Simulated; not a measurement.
# Mn2Si2Lu, a composed functional: a self-consistent calculation at fixed positions

Program: an electronic-structure code (development build), plane waves with its own PAW datasets. The cell is a known structure type with other elements put in, at an estimated volume. It was generated, and needn't be a real material.

## Input

Lengths are in Å, energies in eV and positions fractional. Keys for the starting density, mixing and convergence are left out.

```yaml
crystal:
  lattice:
    - [0.0, 3.93259365, 0.0]
    - [3.93259365, 0.0, 0.0]
    - [1.96629682, 1.96629682, -4.81502952]
  atoms:
    - { symbol: Mn, position: [0.75, 0.25, 0.5] }
    - { symbol: Mn, position: [0.25, 0.75, 0.5] }
    - { symbol: Si, position: [0.375, 0.375, 0.25] }
    - { symbol: Si, position: [0.625, 0.625, 0.75] }
    - { symbol: Lu, position: [0.0, 0.0, 0.0] }
kpoints:
  mp_grid: { grid: [5, 5, 4], shift: [0.0, 0.0, 0.0] }
magnetization:
  spin_polarized: false
scf:
  occupations: { method: gaussian, width: 0.0294 }
  lower_state_search: "off"
hamiltonian:
  pseudopotentials: { kind: paw }
  xc: { exchange: { b88: 0.52, rpbe: 0.48 }, correlation: pbesol }
basis:
  ecutwfc: 420
```

## Result

- Free energy: -23872.4013 eV per cell, -4774.4803 eV per atom (its zero depends on the PAW datasets)
- Energy extrapolated to zero smearing: -23872.4008 eV per cell
- Valence electrons: 63
- k-points at the start of the run: 33
- Spin: not polarised

Electrons near each atom are the smooth valence density's integral over a sphere (radii in Å: Mn 1.40, Si 1.40, Lu 1.40). The spheres may overlap, only waves up to 11 Å⁻¹ are summed, and the values aren't ionic charges.

| Atom | Electrons |
|---|---|
| Mn 1 | 15.05 |
| Mn 2 | 15.05 |
| Si 3 | 4.01 |
| Si 4 | 4.01 |
| Lu 5 | 22.91 |

Long-wave Fourier components of the smooth valence density, as its integral over the cell times exp(-iG·r), in electrons:

| h k l | d, Å | Re | Im |
|---|---|---|---|
| 0 0 1 | 4.815 | -4.76 | 0.00 |
| 0 1 0 | 3.641 | 16.6 | 0.00 |
| 0 1 1 | 3.641 | 16.6 | 0.00 |
| 1 0 0 | 3.641 | 16.6 | 0.00 |
| 1 0 1 | 3.641 | 16.6 | 0.00 |
| 1 1 1 | 2.781 | -1.71 | 0.00 |
| 1 -1 0 | 2.781 | -1.71 | 0.00 |
| 0 1 2 | 2.487 | 16.0 | 0.00 |
| 0 1 -1 | 2.487 | 16.0 | 0.00 |
| 1 0 2 | 2.487 | 16.0 | 0.00 |
| 1 0 -1 | 2.487 | 16.0 | 0.00 |
| 1 1 0 | 2.408 | 32.5 | 0.00 |
| 1 -1 1 | 2.408 | 32.5 | 0.00 |
| 1 -1 -1 | 2.408 | 32.5 | 0.00 |

This state isn't known to be the ground state.
